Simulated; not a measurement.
# Ag4Cl4, a composed functional: a self-consistent calculation at fixed positions

Program: an electronic-structure code (development build), plane waves with its own PAW datasets. The cell is strained, with displaced atoms. It was generated, and needn't be a real material.

## Input

Lengths are in Å, energies in eV and positions fractional. Keys for the starting density, mixing and convergence are left out.

```yaml
crystal:
  lattice:
    - [-2.856744, 0.07421, 2.729627]
    - [2.937719, -5.733024, 2.662181]
    - [2.661984, 5.60571, 2.683288]
  atoms:
    - { symbol: Ag, position: [0.009016, 0.246434, 0.748476] }
    - { symbol: Ag, position: [0.02238, 0.754017, 0.248408] }
    - { symbol: Ag, position: [0.489256, 0.225448, 0.257936] }
    - { symbol: Ag, position: [0.492223, 0.737973, 0.757916] }
    - { symbol: Cl, position: [0.987577, 0.990765, 0.016382] }
    - { symbol: Cl, position: [0.979687, 0.506781, 0.492707] }
    - { symbol: Cl, position: [0.505206, 0.995124, 0.512665] }
    - { symbol: Cl, position: [0.516473, 0.507873, 0.007626] }
kpoints:
  mp_grid: { grid: [3, 2, 2], shift: [0, 0, 0] }
magnetization:
  spin_polarized: false
scf:
  occupations: { method: fermi_dirac }
hamiltonian:
  pseudopotentials: { kind: paw }
  xc:
    exchange: pbe
    correlation: pbe
    exx: { coeff: 0.393, omega: 0.171 }
basis:
  ecutwfc: 420
```

## Result

The hybrid ran on the mesh above. Its free energy and density were then corrected to a 5×3×3 mesh, by adding the change that a PBE run showed between the two meshes.

- Free energy: -34710.1098 eV per cell, -4338.7637 eV per atom (its zero depends on the PAW datasets)
- Valence electrons: 104
- k-points at the start of the run: 8
- Spin: not polarised

Electrons near each atom are the smooth valence density's integral over a sphere (radii in Å: Ag 1.40, Cl 1.28). The spheres may overlap, only waves up to 11 Å⁻¹ are summed, and the values aren't ionic charges.

| Atom | Electrons |
|---|---|
| Ag 1 | 17.83 |
| Ag 2 | 17.90 |
| Ag 3 | 17.86 |
| Ag 4 | 17.87 |
| Cl 5 | 6.26 |
| Cl 6 | 6.24 |
| Cl 7 | 6.25 |
| Cl 8 | 6.24 |

Long-wave Fourier components of the smooth valence density, as its integral over the cell times exp(-iG·r), in electrons:

| h k l | d, Å | Re | Im |
|---|---|---|---|
| 0 1 0 | 6.480 | 2.14 | 1.27 |
| 0 0 1 | 6.295 | -0.01 | -0.72 |
| 0 1 -1 | 5.664 | -0.53 | 5.64 |
| 1 0 0 | 3.945 | -0.14 | -3.01 |
| 0 1 1 | 3.865 | 0.10 | -1.18 |
| 1 -1 0 | 3.461 | -1.27 | -0.50 |
| 0 2 -1 | 3.435 | 0.73 | 1.27 |
| 1 0 -1 | 3.368 | 1.34 | 0.73 |
| 0 1 -2 | 3.352 | -1.90 | 1.96 |
| 1 0 1 | 3.318 | -1.32 | -0.56 |
| 1 -1 1 | 3.294 | -38.0 | 4.78 |
| 1 1 0 | 3.285 | 0.40 | -0.80 |
| 0 2 0 | 3.240 | -37.1 | -6.04 |
| 1 1 -1 | 3.184 | -36.9 | -2.00 |

This state isn't known to be the ground state.
